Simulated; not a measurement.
# Hg4Ba4S7Lu, PBE: a self-consistent calculation at fixed positions

Program: an electronic-structure code (development build), plane waves with its own PAW datasets. The cell is a crystal's, with a point defect. It was generated, and needn't be a real material.

## Input

Lengths are in Å, energies in eV and positions fractional. Keys for the starting density, mixing and convergence are left out.

```yaml
crystal:
  lattice:
    - [4.12473, 0.00089, 0.00118]
    - [0.003042, 14.090307, 0.007595]
    - [0.002053, 0.003866, 7.173599]
  atoms:
    - { symbol: Hg, position: [0.995733, 0.355398, 0.573624] }
    - { symbol: Hg, position: [0.009234, 0.641949, 0.068989] }
    - { symbol: Hg, position: [0.003703, 0.146149, 0.233432] }
    - { symbol: Hg, position: [0.008943, 0.850551, 0.740545] }
    - { symbol: Ba, position: [0.505587, 0.397491, 0.079925] }
    - { symbol: Ba, position: [0.498061, 0.603724, 0.574977] }
    - { symbol: Ba, position: [0.505331, 0.107959, 0.74486] }
    - { symbol: Ba, position: [0.493174, 0.888926, 0.247916] }
    - { symbol: S, position: [0.002879, 0.515655, 0.297893] }
    - { symbol: Lu, position: [0.981997, 0.486284, 0.801393] }
    - { symbol: S, position: [0.998724, 0.238282, 0.967449] }
    - { symbol: S, position: [0.997026, 0.767511, 0.468835] }
    - { symbol: S, position: [0.500865, 0.277025, 0.458346] }
    - { symbol: S, position: [0.50676, 0.721796, 0.952134] }
    - { symbol: S, position: [0.009648, 0.034145, 0.462778] }
    - { symbol: S, position: [0.996109, 0.96744, 0.950636] }
kpoints:
  mp_grid: { grid: [5, 2, 3], shift: [0.5, 0.5, 0.0] }
magnetization:
  spin_polarized: false
scf:
  occupations: { method: fermi_dirac, width: 0.015 }
  lower_state_search: "off"
hamiltonian:
  pseudopotentials: { kind: paw }
  xc: pbe
basis:
  ecutwfc: 420
```

## Result

- Free energy: -100109.6279 eV per cell, -6256.8517 eV per atom (its zero depends on the PAW datasets)
- Energy extrapolated to zero smearing: -100109.6243 eV per cell
- Valence electrons: 187
- k-points at the start of the run: 15
- Spin: not polarised

Electrons near each atom are the smooth valence density's integral over a sphere (radii in Å: Hg 1.40, Ba 1.40, S 1.32, Lu 1.40). The spheres may overlap, only waves up to 11 Å⁻¹ are summed, and the values aren't ionic charges.

| Atom | Electrons |
|---|---|
| Hg 1 | 18.83 |
| Hg 2 | 18.72 |
| Hg 3 | 18.75 |
| Hg 4 | 18.81 |
| Ba 5 | 7.47 |
| Ba 6 | 7.47 |
| Ba 7 | 7.39 |
| Ba 8 | 7.38 |
| S 9 | 5.37 |
| Lu 10 | 23.17 |
| S 11 | 5.42 |
| S 12 | 5.46 |
| S 13 | 5.36 |
| S 14 | 5.33 |
| S 15 | 5.45 |
| S 16 | 5.49 |

Long-wave Fourier components of the smooth valence density, as its integral over the cell times exp(-iG·r), in electrons:

| h k l | d, Å | Re | Im |
|---|---|---|---|
| 0 1 0 | 14.090 | -21.1 | -1.41 |
| 0 0 1 | 7.174 | 6.25 | 17.8 |
| 0 2 0 | 7.045 | 6.07 | 2.81 |
| 0 1 1 | 6.396 | -15.8 | -0.53 |
| 0 1 -1 | 6.390 | 4.16 | 32.3 |
| 0 2 1 | 5.029 | -25.7 | -5.06 |
| 0 2 -1 | 5.024 | 36.9 | -34.9 |
| 0 3 0 | 4.697 | -17.7 | -4.44 |
| 1 0 0 | 4.125 | 71.3 | 0.69 |
| 1 1 0 | 3.959 | -12.4 | -4.22 |
| 1 -1 0 | 3.958 | -15.9 | -1.40 |
| 0 3 1 | 3.931 | -0.49 | -7.78 |
| 0 3 -1 | 3.928 | -10.1 | 19.5 |
| 0 0 2 | 3.587 | -14.0 | -11.4 |

This state isn't known to be the ground state.
